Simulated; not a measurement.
# Zn2Br2O2, LDA: a self-consistent calculation at fixed positions

Program: an electronic-structure code (development build), plane waves with its own PAW datasets. The cell is a known structure type with other elements put in, at an estimated volume. It was generated, and needn't be a real material.

## Input

Lengths are in Å, energies in eV and positions fractional. Keys for the starting density, mixing and convergence are left out.

```yaml
crystal:
  lattice:
    - [3.717665, 0.0, 0.0]
    - [0.0, 3.717665, 0.0]
    - [0.0, 0.0, 7.136573]
  atoms:
    - { symbol: Zn, position: [0.0, 0.5, 0.1789] }
    - { symbol: Zn, position: [0.5, 0.0, 0.8211] }
    - { symbol: Br, position: [0.0, 0.5, 0.6183] }
    - { symbol: Br, position: [0.5, 0.0, 0.3817] }
    - { symbol: O, position: [0.0, 0.0, 0.0] }
    - { symbol: O, position: [0.5, 0.5, 0.0] }
kpoints:
  mp_grid: { grid: [5, 5, 3], shift: [0.5, 0.5, 0.5] }
magnetization:
  spin_polarized: false
scf:
  occupations: { method: fermi_dirac }
  lower_state_search: "off"
hamiltonian:
  pseudopotentials: { kind: paw }
  xc: lda
basis:
  ecutwfc: 420
```

## Result

- Free energy: -12986.5999 eV per cell, -2164.4333 eV per atom (its zero depends on the PAW datasets)
- Energy extrapolated to zero smearing: -12986.4723 eV per cell
- Valence electrons: 50
- k-points at the start of the run: 12
- Spin: not polarised

Electrons near each atom are the smooth valence density's integral over a sphere (radii in Å: Zn 1.40, Br 1.40, O 0.95). The spheres may overlap, only waves up to 11 Å⁻¹ are summed, and the values aren't ionic charges.

| Atom | Electrons |
|---|---|
| Zn 1 | 10.92 |
| Zn 2 | 10.92 |
| Br 3 | 6.00 |
| Br 4 | 6.00 |
| O 5 | 5.37 |
| O 6 | 5.37 |

Long-wave Fourier components of the smooth valence density, as its integral over the cell times exp(-iG·r), in electrons:

| h k l | d, Å | Re | Im |
|---|---|---|---|
| 0 0 1 | 7.137 | 12.2 | 0.00 |
| 0 0 2 | 3.568 | -1.05 | 0.00 |
| 0 1 1 | 3.297 | 0.00 | 11.3 |
| 0 1 -1 | 3.297 | 0.00 | -11.3 |
| 1 0 1 | 3.297 | 0.00 | -11.3 |
| 1 0 -1 | 3.297 | 0.00 | 11.3 |
| 1 1 0 | 2.629 | -11.8 | 0.00 |
| 1 -1 0 | 2.629 | -11.8 | 0.00 |
| 0 1 2 | 2.574 | 0.00 | 16.0 |
| 0 1 -2 | 2.574 | 0.00 | -16.0 |
| 1 0 2 | 2.574 | 0.00 | -16.0 |
| 1 0 -2 | 2.574 | 0.00 | 16.0 |
| 1 1 1 | 2.467 | 3.66 | 0.00 |
| 1 1 -1 | 2.467 | 3.66 | 0.00 |

This state isn't known to be the ground state.
